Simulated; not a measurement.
# CsCuCl3, HSE06: a self-consistent calculation at fixed positions

Program: an electronic-structure code (development build), plane waves with its own PAW datasets. The cell is a crystal's, with a point defect. It was generated, and needn't be a real material.

## Input

Lengths are in Å, energies in eV and positions fractional. Keys for the starting density, mixing and convergence are left out.

```yaml
crystal:
  lattice:
    - [4.874785, -0.005939, 0.073479]
    - [-0.005939, 5.041889, -0.088401]
    - [0.073479, -0.088401, 5.106206]
  atoms:
    - { symbol: Cs, position: [0.023325, 0.013265, 0.947193] }
    - { symbol: Cu, position: [0.498007, 0.465192, 0.498653], spin: 1.0 }
    - { symbol: Cl, position: [0.007518, 0.492375, 0.524861] }
    - { symbol: Cl, position: [0.499499, 0.975786, 0.504404] }
    - { symbol: Cl, position: [0.531134, 0.516272, 0.982928] }
kpoints:
  mp_grid: { grid: [2, 2, 2], shift: [0, 0, 0] }
magnetization:
  spin_polarized: true
scf:
  occupations: { method: cold, width: 0.2946 }
hamiltonian:
  pseudopotentials: { kind: paw }
  xc: hse06
basis:
  ecutwfc: 420
```

## Result

The hybrid ran on the mesh above. Its free energy and density were then corrected to a 4×4×4 mesh, by adding the change that a PBE run showed between the two meshes.

- Free energy: -15545.5653 eV per cell, -3109.1131 eV per atom (its zero depends on the PAW datasets)
- Valence electrons: 49
- k-points at the start of the run: 8
- Spin: collinear
- Total spin moment of the cell: about 0.2 μB

Electrons near each atom are the smooth valence density's integral over a sphere (radii in Å: Cs 1.40, Cu 1.40, Cl 1.28). The spheres may overlap, only waves up to 11 Å⁻¹ are summed, and the values aren't ionic charges. The spin moments are the program's own, from other spheres that don't overlap.

| Atom | Electrons | Spin moment, μB |
|---|---|---|
| Cs 1 | 6.72 | 0.00 |
| Cu 2 | 18.17 | 0.12 |
| Cl 3 | 6.21 | -0.01 |
| Cl 4 | 6.22 | 0.07 |
| Cl 5 | 6.19 | 0.08 |

Long-wave Fourier components of the smooth valence density, as its integral over the cell times exp(-iG·r), in electrons:

| h k l | d, Å | Re | Im |
|---|---|---|---|
| 0 0 1 | 5.102 | -16.9 | 3.41 |
| 0 1 0 | 5.040 | -16.2 | -3.02 |
| 1 0 0 | 4.873 | -16.5 | -0.27 |
| 0 1 -1 | 3.650 | 14.6 | 2.60 |
| 1 0 1 | 3.577 | 15.2 | 2.22 |
| 0 1 1 | 3.525 | 14.5 | 3.43 |
| 1 -1 0 | 3.506 | 14.7 | -2.75 |
| 1 1 0 | 3.500 | 14.3 | 0.75 |
| 1 0 -1 | 3.473 | 14.7 | -0.77 |
| 1 -1 1 | 2.953 | -1.18 | 2.19 |
| 1 1 -1 | 2.890 | -1.96 | -4.82 |
| 1 1 1 | 2.882 | -1.30 | -3.82 |
| 1 -1 -1 | 2.830 | -1.83 | 1.16 |
| 0 0 2 | 2.551 | 22.7 | 1.06 |

This state isn't known to be the ground state.
